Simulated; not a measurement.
# NiV3N, a composed functional: a self-consistent calculation at fixed positions

Program: an electronic-structure code (development build), plane waves with its own PAW datasets. The cell is a known structure type with other elements put in, at an estimated volume. It was generated, and needn't be a real material.

## Input

Lengths are in Å, energies in eV and positions fractional. Keys for the starting density, mixing and convergence are left out.

```yaml
crystal:
  lattice:
    - [3.897306, 0.0, 0.0]
    - [0.0, 3.897306, 0.0]
    - [0.0, 0.0, 3.897306]
  atoms:
    - { symbol: Ni, position: [0.0, 0.0, 0.0], spin: 2.0 }
    - { symbol: V, position: [0.0, 0.5, 0.5], spin: 2.0 }
    - { symbol: V, position: [0.5, 0.0, 0.5], spin: 2.0 }
    - { symbol: V, position: [0.5, 0.5, 0.0], spin: 2.0 }
    - { symbol: "N", position: [0.5, 0.5, 0.5] }
kpoints:
  mp_grid: { grid: [5, 5, 5], shift: [0, 0, 0] }
magnetization:
  spin_polarized: true
scf:
  occupations: { method: fermi_dirac, width: 0.0126 }
hamiltonian:
  pseudopotentials: { kind: paw }
  xc:
    exchange: pbe
    correlation: pbe
    exx: { coeff: 0.223, omega: 0.221 }
basis:
  ecutwfc: 420
```

## Result

- Free energy: -14958.1540 eV per cell, -2991.6308 eV per atom (its zero depends on the PAW datasets)
- Energy extrapolated to zero smearing: -14958.1537 eV per cell
- Valence electrons: 62
- k-points at the start of the run: 10
- Spin: collinear
- Total spin moment of the cell: about 1.0 μB

Electrons near each atom are the smooth valence density's integral over a sphere (radii in Å: Ni 1.38, V 1.40, N 1.02). The spheres may overlap, only waves up to 11 Å⁻¹ are summed, and the values aren't ionic charges. The spin moments are the program's own, from other spheres that don't overlap.

| Atom | Electrons | Spin moment, μB |
|---|---|---|
| Ni 1 | 17.77 | 0.10 |
| V 2 | 12.71 | -1.11 |
| V 3 | 12.69 | 0.91 |
| V 4 | 12.69 | 0.91 |
| N 5 | 5.36 | -0.02 |

Long-wave Fourier components of the smooth valence density, as its integral over the cell times exp(-iG·r), in electrons:

| h k l | d, Å | Re | Im |
|---|---|---|---|
| 0 0 1 | 3.897 | 1.52 | 0.00 |
| 0 1 0 | 3.897 | 1.52 | 0.00 |
| 1 0 0 | 3.897 | 1.55 | 0.00 |
| 0 1 1 | 2.756 | 8.42 | 0.00 |
| 0 1 -1 | 2.756 | 8.42 | 0.00 |
| 1 0 1 | 2.756 | 8.41 | 0.00 |
| 1 0 -1 | 2.756 | 8.41 | 0.00 |
| 1 1 0 | 2.756 | 8.41 | 0.00 |
| 1 -1 0 | 2.756 | 8.41 | 0.00 |
| 1 1 1 | 2.250 | 28.2 | 0.00 |
| 1 1 -1 | 2.250 | 28.2 | 0.00 |
| 1 -1 1 | 2.250 | 28.2 | 0.00 |
| 1 -1 -1 | 2.250 | 28.2 | 0.00 |
| 0 0 2 | 1.949 | 28.7 | 0.00 |

This state isn't known to be the ground state.
